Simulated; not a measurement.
# Cs3As2O8, a composed functional: a self-consistent calculation at fixed positions

Program: an electronic-structure code (development build), plane waves with its own PAW datasets. The cell is a known structure type with other elements put in, then strained and with its atoms displaced. It was generated, and needn't be a real material.

## Input

Lengths are in Å, energies in eV and positions fractional. Keys for the starting density, mixing and convergence are left out.

```yaml
crystal:
  lattice:
    - [2.950329, 5.178868, -0.107989]
    - [-2.86525, 5.129748, -0.107012]
    - [-0.029555, -3.588036, 7.17387]
  atoms:
    - { symbol: Cs, position: [0.990457, 0.985177, 0.97345] }
    - { symbol: Cs, position: [0.21097, 0.209463, 0.610595] }
    - { symbol: Cs, position: [0.795303, 0.793754, 0.378705] }
    - { symbol: As, position: [0.417574, 0.387062, 0.220844] }
    - { symbol: As, position: [0.578332, 0.599265, 0.77604] }
    - { symbol: O, position: [0.270429, 0.754748, 0.309449] }
    - { symbol: O, position: [0.259574, 0.288386, 0.295146] }
    - { symbol: O, position: [0.739617, 0.29351, 0.295899] }
    - { symbol: O, position: [0.736198, 0.25204, 0.697282] }
    - { symbol: O, position: [0.241115, 0.727183, 0.726764] }
    - { symbol: O, position: [0.749494, 0.73164, 0.72367] }
    - { symbol: O, position: [0.351867, 0.313597, 0.984536] }
    - { symbol: O, position: [0.677627, 0.682599, 0.017813] }
kpoints:
  mp_grid: { grid: [4, 4, 3], shift: [0.5, 0.0, 0.5] }
magnetization:
  spin_polarized: false
scf:
  occupations: { method: fermi_dirac }
  lower_state_search: "off"
hamiltonian:
  pseudopotentials: { kind: paw }
  xc: { exchange: r2scan, correlation: pbe }
basis:
  ecutwfc: 500
```

## Result

- Free energy: -31325.9074 eV per cell, -2409.6852 eV per atom (its zero depends on the PAW datasets)
- Energy extrapolated to zero smearing: -31325.6783 eV per cell
- Valence electrons: 105
- k-points at the start of the run: 24
- Spin: not polarised

Electrons near each atom are the smooth valence density's integral over a sphere (radii in Å: Cs 1.40, As 1.40, O 0.95). The spheres may overlap, only waves up to 11 Å⁻¹ are summed, and the values aren't ionic charges.

| Atom | Electrons |
|---|---|
| Cs 1 | 6.73 |
| Cs 2 | 6.78 |
| Cs 3 | 6.77 |
| As 4 | 16.82 |
| As 5 | 16.41 |
| O 6 | 5.60 |
| O 7 | 5.71 |
| O 8 | 5.82 |
| O 9 | 5.71 |
| O 10 | 5.77 |
| O 11 | 5.62 |
| O 12 | 5.71 |
| O 13 | 5.68 |

Long-wave Fourier components of the smooth valence density, as its integral over the cell times exp(-iG·r), in electrons:

| h k l | d, Å | Re | Im |
|---|---|---|---|
| 0 0 1 | 7.098 | 3.46 | 1.16 |
| 1 1 -1 | 5.055 | -19.2 | -0.85 |
| 1 0 0 | 4.937 | -19.9 | 0.56 |
| 0 1 0 | 4.871 | -19.0 | -0.22 |
| 1 0 -1 | 4.637 | 8.06 | -0.56 |
| 0 1 -1 | 4.583 | 13.6 | 0.32 |
| 1 1 0 | 4.561 | 9.81 | 2.56 |
| 1 1 -2 | 3.782 | -19.5 | -2.44 |
| 1 0 1 | 3.645 | -18.8 | 2.18 |
| 0 1 1 | 3.618 | -20.2 | 2.22 |
| 0 0 2 | 3.549 | -30.9 | 3.43 |
| 1 0 -2 | 3.303 | 19.2 | -0.78 |
| 0 1 -2 | 3.283 | 25.9 | -1.13 |
| 1 1 1 | 3.216 | 19.6 | 2.84 |

This state isn't known to be the ground state.
